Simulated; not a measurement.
# SrCl, a composed functional: a self-consistent calculation at fixed positions

Program: an electronic-structure code (development build), plane waves with its own PAW datasets. The cell is a known structure type with other elements put in, at an estimated volume. It was generated, and needn't be a real material.

## Input

Lengths are in Å, energies in eV and positions fractional. Keys for the starting density, mixing and convergence are left out.

```yaml
crystal:
  lattice:
    - [0.0, 3.146332, 3.146332]
    - [3.146332, 0.0, 3.146332]
    - [3.146332, 3.146332, 0.0]
  atoms:
    - { symbol: Sr, position: [0.0, 0.0, 0.0] }
    - { symbol: Cl, position: [0.5, 0.5, 0.5] }
kpoints:
  mp_grid: { grid: [5, 5, 5], shift: [0.0, 0.0, 0.0] }
magnetization:
  spin_polarized: false
scf:
  occupations: { method: fermi_dirac }
  lower_state_search: "off"
hamiltonian:
  pseudopotentials: { kind: paw }
  xc:
    exchange: { pbe: { weight: 1.0, kappa: 1.229, mu: 0.1942 } }
    correlation: pbesol
basis:
  ecutwfc: 420
```

## Result

- Free energy: -4622.1592 eV per cell, -2311.0796 eV per atom (its zero depends on the PAW datasets)
- Energy extrapolated to zero smearing: -4622.1283 eV per cell
- Valence electrons: 17
- k-points at the start of the run: 10
- Spin: not polarised

Electrons near each atom are the smooth valence density's integral over a sphere (radii in Å: Sr 1.40, Cl 1.28). The spheres may overlap, only waves up to 11 Å⁻¹ are summed, and the values aren't ionic charges.

| Atom | Electrons |
|---|---|
| Sr 1 | 8.02 |
| Cl 2 | 6.21 |

Long-wave Fourier components of the smooth valence density, as its integral over the cell times exp(-iG·r), in electrons:

| h k l | d, Å | Re | Im |
|---|---|---|---|
| 0 1 0 | 3.633 | 1.22 | 0.00 |
| 1 0 0 | 3.633 | 1.22 | 0.00 |
| 0 0 1 | 3.633 | 1.22 | 0.00 |
| 1 1 1 | 3.633 | 1.22 | 0.00 |
| 1 1 0 | 3.146 | 8.59 | 0.00 |
| 0 1 1 | 3.146 | 8.59 | 0.00 |
| 1 0 1 | 3.146 | 8.59 | 0.00 |
| 0 1 -1 | 2.225 | 4.89 | 0.00 |
| 1 0 -1 | 2.225 | 4.89 | 0.00 |
| 1 2 1 | 2.225 | 4.89 | 0.00 |
| 1 -1 0 | 2.225 | 4.89 | 0.00 |
| 2 1 1 | 2.225 | 4.89 | 0.00 |
| 1 1 2 | 2.225 | 4.89 | 0.00 |
| 0 2 1 | 1.897 | 0.92 | 0.00 |

This state isn't known to be the ground state.
